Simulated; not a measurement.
# O6Si2Sc2, a composed functional: a self-consistent calculation at fixed positions

Program: an electronic-structure code (development build), plane waves with its own PAW datasets. The cell is a known structure type with other elements put in, then strained and with its atoms displaced. It was generated, and needn't be a real material.

## Input

Lengths are in Å, energies in eV and positions fractional. Keys for the starting density, mixing and convergence are left out.

```yaml
crystal:
  lattice:
    - [5.035966, 0.017643, 0.026126]
    - [-2.502704, 4.378789, -0.048531]
    - [-2.484897, 1.409834, 5.304881]
  atoms:
    - { symbol: O, position: [0.946391, 0.754934, 0.730347] }
    - { symbol: O, position: [0.252808, 0.438488, 0.734271] }
    - { symbol: O, position: [0.54221, 0.047471, 0.757014] }
    - { symbol: O, position: [0.076705, 0.278998, 0.244164] }
    - { symbol: O, position: [0.775873, 0.53321, 0.228345] }
    - { symbol: O, position: [0.43366, 0.960563, 0.219678] }
    - { symbol: Si, position: [0.253639, 0.75702, 0.740579] }
    - { symbol: Si, position: [0.750986, 0.248236, 0.226262] }
    - { symbol: Sc, position: [0.026341, 0.041419, 0.992437] }
    - { symbol: Sc, position: [0.524979, 0.55396, 0.494486] }
kpoints:
  mp_grid: { grid: [3, 3, 2], shift: [0, 0, 0] }
magnetization:
  spin_polarized: false
scf:
  occupations: { method: fermi_dirac }
hamiltonian:
  pseudopotentials: { kind: paw }
  xc: { exchange: pbe, correlation: pbe, exx: { coeff: 0.331 } }
basis:
  ecutwfc: 420
```

## Result

The hybrid ran on the mesh above. Its free energy and density were then corrected to a 4×4×4 mesh, by adding the change that a PBE run showed between the two meshes.

- Free energy: -8956.7679 eV per cell, -895.6768 eV per atom (its zero depends on the PAW datasets)
- Valence electrons: 66
- k-points at the start of the run: 10
- Spin: not polarised

Electrons near each atom are the smooth valence density's integral over a sphere (radii in Å: O 0.95, Si 1.40, Sc 1.40). The spheres may overlap, only waves up to 11 Å⁻¹ are summed, and the values aren't ionic charges.

| Atom | Electrons |
|---|---|
| O 1 | 5.98 |
| O 2 | 5.90 |
| O 3 | 5.96 |
| O 4 | 5.95 |
| O 5 | 6.06 |
| O 6 | 5.96 |
| Si 7 | 7.52 |
| Si 8 | 8.40 |
| Sc 9 | 9.69 |
| Sc 10 | 9.70 |

Long-wave Fourier components of the smooth valence density, as its integral over the cell times exp(-iG·r), in electrons:

| h k l | d, Å | Re | Im |
|---|---|---|---|
| 0 0 1 | 5.329 | 1.21 | 0.17 |
| 0 1 0 | 4.248 | -0.40 | -0.47 |
| 1 0 0 | 4.226 | 0.43 | -1.60 |
| 1 -1 -1 | 4.183 | -0.84 | -3.32 |
| 1 -1 0 | 3.852 | 6.94 | 0.68 |
| 1 0 -1 | 3.840 | 7.26 | -0.96 |
| 0 1 1 | 3.820 | 7.63 | -3.00 |
| 0 1 -1 | 2.979 | 18.3 | -6.00 |
| 1 0 1 | 2.954 | 15.3 | -1.72 |
| 1 -1 -2 | 2.919 | 19.0 | 0.94 |
| 0 0 2 | 2.664 | -14.6 | -3.90 |
| 1 -1 1 | 2.599 | -1.81 | 0.71 |
| 1 0 -2 | 2.582 | -0.52 | 1.26 |
| 0 1 2 | 2.564 | 1.79 | 2.31 |

This state isn't known to be the ground state.
